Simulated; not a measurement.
# B2S2O2, PBEsol: a self-consistent calculation at fixed positions

Program: an electronic-structure code (development build), plane waves with its own PAW datasets. The cell is a known structure type with other elements put in, at an estimated volume, with no exact symmetry. It was generated, and needn't be a real material.

## Input

Lengths are in Å, energies in eV and positions fractional. Keys for the starting density, mixing and convergence are left out.

```yaml
crystal:
  lattice:
    - [3.3369597, -0.00814677, 0.02359013]
    - [-0.00814677, 3.2195755, -0.05938236]
    - [0.04121906, -0.10375747, 5.72413447]
  atoms:
    - { symbol: B, position: [0.245117, 0.258587, 0.194864] }
    - { symbol: B, position: [0.754104, 0.770546, 0.835318] }
    - { symbol: S, position: [0.275494, 0.252986, 0.636116] }
    - { symbol: S, position: [0.756663, 0.750904, 0.363494] }
    - { symbol: O, position: [0.75892, 0.249836, 0.995136] }
    - { symbol: O, position: [0.218363, 0.754051, 0.029002] }
kpoints:
  mp_grid: { grid: [5, 6, 3], shift: [0.0, 0.5, 0.5] }
magnetization:
  spin_polarized: false
scf:
  occupations: { method: gaussian, width: 0.1893 }
  lower_state_search: "off"
hamiltonian:
  pseudopotentials: { kind: paw }
  xc: pbesol
basis:
  ecutwfc: 420
```

## Result

- Free energy: -3186.8522 eV per cell, -531.1420 eV per atom (its zero depends on the PAW datasets)
- Energy extrapolated to zero smearing: -3186.8139 eV per cell
- Valence electrons: 30
- k-points at the start of the run: 45
- Spin: not polarised

Electrons near each atom are the smooth valence density's integral over a sphere (radii in Å: B 1.15, S 1.32, O 0.95). The spheres may overlap, only waves up to 11 Å⁻¹ are summed, and the values aren't ionic charges.

| Atom | Electrons |
|---|---|
| B 1 | 2.32 |
| B 2 | 2.34 |
| S 3 | 5.05 |
| S 4 | 5.09 |
| O 5 | 5.57 |
| O 6 | 5.56 |

Long-wave Fourier components of the smooth valence density, as its integral over the cell times exp(-iG·r), in electrons:

| h k l | d, Å | Re | Im |
|---|---|---|---|
| 0 0 1 | 5.721 | 6.61 | -1.01 |
| 1 0 0 | 3.337 | 0.89 | 0.13 |
| 0 1 0 | 3.218 | 0.17 | -0.03 |
| 1 0 1 | 2.900 | 1.99 | -0.20 |
| 1 0 -1 | 2.865 | 0.52 | 0.82 |
| 0 0 2 | 2.860 | 6.20 | -0.99 |
| 0 1 -1 | 2.849 | -2.29 | -0.01 |
| 0 1 1 | 2.762 | 2.56 | 0.20 |
| 1 -1 0 | 2.322 | -3.13 | -0.69 |
| 1 1 0 | 2.311 | 3.20 | 0.82 |
| 1 0 2 | 2.187 | -3.50 | 0.42 |
| 1 -1 1 | 2.179 | -7.56 | 0.07 |
| 0 1 -2 | 2.178 | 1.62 | -0.16 |
| 1 0 -2 | 2.157 | 5.03 | 0.36 |

This state isn't known to be the ground state.
